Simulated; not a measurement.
# Co2O6Ba2, PBE +U: a self-consistent calculation at fixed positions

Program: an electronic-structure code (development build), plane waves with its own PAW datasets. The cell is a known structure type with other elements put in, at an estimated volume. It was generated, and needn't be a real material.

## Input

Lengths are in Å, energies in eV and positions fractional. Keys for the starting density, mixing and convergence are left out.

```yaml
crystal:
  lattice:
    - [3.88841801, 0.0, 0.0]
    - [0.0, 3.88841801, 0.0]
    - [0.0, 0.0, 7.77683602]
  atoms:
    - { symbol: Co, position: [0.0, 0.0, 0.0], spin: 5.0 }
    - { symbol: Co, position: [0.0, 0.0, 0.5], spin: 5.0 }
    - { symbol: O, position: [0.5, 0.0, 0.0] }
    - { symbol: O, position: [0.5, 0.0, 0.5] }
    - { symbol: O, position: [0.0, 0.5, 0.0] }
    - { symbol: O, position: [0.0, 0.5, 0.5] }
    - { symbol: O, position: [0.0, 0.0, 0.25] }
    - { symbol: O, position: [0.0, 0.0, 0.75] }
    - { symbol: Ba, position: [0.5, 0.5, 0.25] }
    - { symbol: Ba, position: [0.5, 0.5, 0.75] }
kpoints:
  mp_grid: { grid: [5, 5, 3], shift: [0.0, 0.0, 0.0] }
magnetization:
  spin_polarized: true
scf:
  occupations: { method: fermi_dirac, width: 0.0407 }
hamiltonian:
  pseudopotentials: { kind: paw }
  xc: pbe
  hubbard:
    projectors: all-electron-ortho-atomic
    sites: [{ species: Co, l: d, u_eff: 2.87 }]
basis:
  ecutwfc: 420
```

## Result

- Free energy: -25553.1959 eV per cell, -2555.3196 eV per atom (its zero depends on the PAW datasets)
- Energy extrapolated to zero smearing: -25553.1819 eV per cell
- Valence electrons: 90
- k-points at the start of the run: 38 (the crystal's symmetry wasn't imposed)
- Spin: collinear
- Total spin moment of the cell: about 4.9 μB

Electrons near each atom are the smooth valence density's integral over a sphere (radii in Å: Co 1.39, O 0.95, Ba 1.40). The spheres may overlap, only waves up to 11 Å⁻¹ are summed, and the values aren't ionic charges. The spin moments are the program's own, from other spheres that don't overlap.

| Atom | Electrons | Spin moment, μB |
|---|---|---|
| Co 1 | 17.42 | 2.07 |
| Co 2 | 17.42 | 2.07 |
| O 3 | 5.63 | 0.07 |
| O 4 | 5.63 | 0.07 |
| O 5 | 5.63 | 0.07 |
| O 6 | 5.63 | 0.07 |
| O 7 | 5.64 | 0.05 |
| O 8 | 5.64 | 0.05 |
| Ba 9 | 7.49 | 0.02 |
| Ba 10 | 7.49 | 0.02 |

Long-wave Fourier components of the smooth valence density, as the integral over the cell of the density times exp(-iG·r), in electrons:

| h k l | d, Å | Re | Im |
|---|---|---|---|
| 0 0 2 | 3.888 | 27.3 | 0.00 |
| 0 1 0 | 3.888 | 27.4 | 0.00 |
| 1 0 0 | 3.888 | 27.4 | 0.00 |
| 0 1 2 | 2.749 | 20.9 | 0.00 |
| 0 1 -2 | 2.749 | 20.9 | 0.00 |
| 1 0 2 | 2.749 | 20.9 | 0.00 |
| 1 0 -2 | 2.749 | 20.9 | 0.00 |
| 1 1 0 | 2.749 | 20.9 | 0.00 |
| 1 -1 0 | 2.749 | 20.9 | 0.00 |
| 1 1 1 | 2.592 | -0.06 | 0.00 |
| 1 1 -1 | 2.592 | -0.06 | 0.00 |
| 1 -1 1 | 2.592 | 0.06 | 0.00 |
| 1 -1 -1 | 2.592 | 0.06 | 0.00 |
| 1 1 2 | 2.245 | -3.32 | 0.00 |

This state isn't known to be the ground state.
